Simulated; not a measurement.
# RbF3V, PBE: a self-consistent calculation at fixed positions

Program: an electronic-structure code (development build), plane waves with its own PAW datasets. The cell is strained, with displaced atoms. It was generated, and needn't be a real material.

## Input

Lengths are in Å, energies in eV and positions fractional. Keys for the starting density, mixing and convergence are left out.

```yaml
crystal:
  lattice:
    - [4.238982, -0.02467, 0.000753]
    - [-0.02467, 4.221199, 0.062058]
    - [0.000753, 0.062058, 4.239742]
  atoms:
    - { symbol: Rb, position: [0.979486, 0.991233, 0.998352] }
    - { symbol: F, position: [0.472518, 0.526712, 0.013041] }
    - { symbol: F, position: [0.011392, 0.527065, 0.534497] }
    - { symbol: F, position: [0.526778, 0.013892, 0.523588] }
    - { symbol: V, position: [0.488377, 0.489335, 0.488358] }
kpoints:
  mp_grid: { grid: [4, 4, 4], shift: [0.0, 0.0, 0.5] }
magnetization:
  spin_polarized: false
scf:
  occupations: { method: cold, width: 0.0254 }
  lower_state_search: "off"
hamiltonian:
  pseudopotentials: { kind: paw }
  xc: pbe
basis:
  ecutwfc: 420
```

## Result

- Free energy: -8607.7014 eV per cell, -1721.5403 eV per atom (its zero depends on the PAW datasets)
- Energy extrapolated to zero smearing: -8607.7013 eV per cell
- Valence electrons: 43
- k-points at the start of the run: 32
- Spin: not polarised

Electrons near each atom are the smooth valence density's integral over a sphere (radii in Å: Rb 1.40, F 0.96, V 1.40). The spheres may overlap, only waves up to 11 Å⁻¹ are summed, and the values aren't ionic charges.

| Atom | Electrons |
|---|---|
| Rb 1 | 7.48 |
| F 2 | 6.71 |
| F 3 | 6.71 |
| F 4 | 6.71 |
| V 5 | 12.19 |

Long-wave Fourier components of the smooth valence density, as its integral over the cell times exp(-iG·r), in electrons:

| h k l | d, Å | Re | Im |
|---|---|---|---|
| 1 0 0 | 4.239 | -10.3 | -0.46 |
| 0 0 1 | 4.238 | -10.2 | 1.08 |
| 0 1 0 | 4.220 | -10.3 | 1.21 |
| 0 1 1 | 3.035 | 6.96 | 2.05 |
| 1 -1 0 | 3.008 | 6.78 | 2.11 |
| 1 0 1 | 2.998 | 6.87 | 1.17 |
| 1 0 -1 | 2.996 | 7.22 | -1.81 |
| 1 1 0 | 2.973 | 7.13 | 4.66 |
| 0 1 -1 | 2.947 | 6.90 | 0.52 |
| 1 -1 -1 | 2.477 | 9.77 | 4.54 |
| 1 1 1 | 2.458 | 9.58 | -5.40 |
| 1 -1 1 | 2.430 | 9.91 | -0.76 |
| 1 1 -1 | 2.410 | 10.1 | -0.19 |
| 2 0 0 | 2.119 | 20.4 | 0.87 |

This state isn't known to be the ground state.
